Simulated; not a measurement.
# Rh4F8Zn2, r2SCAN: a self-consistent calculation at fixed positions

Program: an electronic-structure code (development build), plane waves with its own PAW datasets. The cell is a known structure type with other elements put in, at an estimated volume. It was generated, and needn't be a real material.

## Input

Lengths are in Å, energies in eV and positions fractional. Keys for the starting density, mixing and convergence are left out.

```yaml
crystal:
  lattice:
    - [0.0, 4.421635, 4.421635]
    - [4.421635, 0.0, 4.421635]
    - [4.421635, 4.421635, 0.0]
  atoms:
    - { symbol: Rh, position: [0.625, 0.625, 0.625] }
    - { symbol: Rh, position: [0.125, 0.625, 0.625] }
    - { symbol: Rh, position: [0.625, 0.625, 0.125] }
    - { symbol: Rh, position: [0.625, 0.125, 0.625] }
    - { symbol: F, position: [0.38, 0.38, 0.38] }
    - { symbol: F, position: [0.39, 0.87, 0.87] }
    - { symbol: F, position: [0.38, 0.38, 0.86] }
    - { symbol: F, position: [0.87, 0.39, 0.87] }
    - { symbol: F, position: [0.86, 0.38, 0.38] }
    - { symbol: F, position: [0.87, 0.87, 0.87] }
    - { symbol: F, position: [0.38, 0.86, 0.38] }
    - { symbol: F, position: [0.87, 0.87, 0.39] }
    - { symbol: Zn, position: [0.0, 0.0, 0.0] }
    - { symbol: Zn, position: [0.25, 0.25, 0.25] }
kpoints:
  mp_grid: { grid: [4, 4, 4], shift: [0.0, 0.0, 0.0] }
magnetization:
  spin_polarized: false
scf:
  occupations: { method: fermi_dirac }
  lower_state_search: "off"
hamiltonian:
  pseudopotentials: { kind: paw }
  xc: r2scan
basis:
  ecutwfc: 500
```

## Result

- Free energy: -38777.6454 eV per cell, -2769.8318 eV per atom (its zero depends on the PAW datasets)
- Energy extrapolated to zero smearing: -38777.3108 eV per cell
- Valence electrons: 148
- k-points at the start of the run: 8
- Spin: not polarised

Electrons near each atom are the smooth valence density's integral over a sphere (radii in Å: Rh 1.40, F 0.96, Zn 1.40). The spheres may overlap, only waves up to 11 Å⁻¹ are summed, and the values aren't ionic charges.

| Atom | Electrons |
|---|---|
| Rh 1 | 16.17 |
| Rh 2 | 16.17 |
| Rh 3 | 16.17 |
| Rh 4 | 16.17 |
| F 5 | 6.76 |
| F 6 | 6.76 |
| F 7 | 6.76 |
| F 8 | 6.76 |
| F 9 | 6.76 |
| F 10 | 6.76 |
| F 11 | 6.76 |
| F 12 | 6.76 |
| Zn 13 | 11.43 |
| Zn 14 | 11.43 |

Long-wave Fourier components of the smooth valence density, as its integral over the cell times exp(-iG·r), in electrons:

| h k l | d, Å | Re | Im |
|---|---|---|---|
| 0 0 1 | 5.106 | -11.6 | 11.6 |
| 0 1 0 | 5.106 | -11.6 | 11.6 |
| 1 0 0 | 5.106 | -11.6 | 11.6 |
| 1 1 1 | 5.106 | -11.6 | -11.6 |
| 0 1 -1 | 3.127 | 17.3 | 0.00 |
| 1 0 -1 | 3.127 | 17.3 | 0.00 |
| 1 1 2 | 3.127 | 17.3 | 0.00 |
| 1 2 1 | 3.127 | 17.3 | 0.00 |
| 1 -1 0 | 3.127 | 17.3 | 0.00 |
| 2 1 1 | 3.127 | 17.3 | 0.00 |
| 0 1 2 | 2.666 | 21.1 | 21.1 |
| 0 2 1 | 2.666 | 21.1 | 21.1 |
| 1 0 2 | 2.666 | 21.1 | 21.1 |
| 1 1 -1 | 2.666 | 21.1 | -21.1 |

This state isn't known to be the ground state.
